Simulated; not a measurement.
# CsBr3Sn, a composed functional: a self-consistent calculation at fixed positions

Program: an electronic-structure code (development build), plane waves with its own PAW datasets. The cell is a known structure type with other elements put in, at an estimated volume. It was generated, and needn't be a real material.

## Input

Lengths are in Å, energies in eV and positions fractional. Keys for the starting density, mixing and convergence are left out.

```yaml
crystal:
  lattice:
    - [5.761258, 0.0, 0.0]
    - [0.0, 5.761258, 0.0]
    - [0.0, 0.0, 5.761258]
  atoms:
    - { symbol: Cs, position: [0.0, 0.0, 0.0] }
    - { symbol: Br, position: [0.0, 0.5, 0.5] }
    - { symbol: Br, position: [0.5, 0.0, 0.5] }
    - { symbol: Br, position: [0.5, 0.5, 0.0] }
    - { symbol: Sn, position: [0.5, 0.5, 0.5] }
kpoints:
  mp_grid: { grid: [2, 2, 2], shift: [0, 0, 0] }
magnetization:
  spin_polarized: false
scf:
  occupations: { method: methfessel_paxton, width: 0.1292 }
hamiltonian:
  pseudopotentials: { kind: paw }
  xc: { preset: r2scan0, exx: 0.137 }
basis:
  ecutwfc: 500
```

## Result

The hybrid ran on the mesh above. Its free energy and density were then corrected to a 3×3×3 mesh, by adding the change that an r2SCAN run showed between the two meshes.

- Free energy: -20109.2594 eV per cell, -4021.8519 eV per atom (its zero depends on the PAW datasets)
- Valence electrons: 44
- k-points at the start of the run: 4
- Spin: not polarised

Electrons near each atom are the smooth valence density's integral over a sphere (radii in Å: Cs 1.40, Br 1.40, Sn 1.40). The spheres may overlap, only waves up to 11 Å⁻¹ are summed, and the values aren't ionic charges.

| Atom | Electrons |
|---|---|
| Cs 1 | 6.66 |
| Br 2 | 6.10 |
| Br 3 | 6.10 |
| Br 4 | 6.10 |
| Sn 5 | 12.01 |

Long-wave Fourier components of the smooth valence density, as its integral over the cell times exp(-iG·r), in electrons:

| h k l | d, Å | Re | Im |
|---|---|---|---|
| 0 0 1 | 5.761 | -10.8 | 0.00 |
| 0 1 0 | 5.761 | -10.8 | 0.00 |
| 1 0 0 | 5.761 | -10.8 | 0.00 |
| 0 1 1 | 4.074 | 10.2 | 0.00 |
| 0 1 -1 | 4.074 | 10.2 | 0.00 |
| 1 0 1 | 4.074 | 10.2 | 0.00 |
| 1 0 -1 | 4.074 | 10.2 | 0.00 |
| 1 1 0 | 4.074 | 10.2 | 0.00 |
| 1 -1 0 | 4.074 | 10.2 | 0.00 |
| 1 1 1 | 3.326 | 5.11 | 0.00 |
| 1 1 -1 | 3.326 | 5.11 | 0.00 |
| 1 -1 1 | 3.326 | 5.11 | 0.00 |
| 1 -1 -1 | 3.326 | 5.11 | 0.00 |
| 0 0 2 | 2.881 | 18.5 | 0.00 |

This state isn't known to be the ground state.
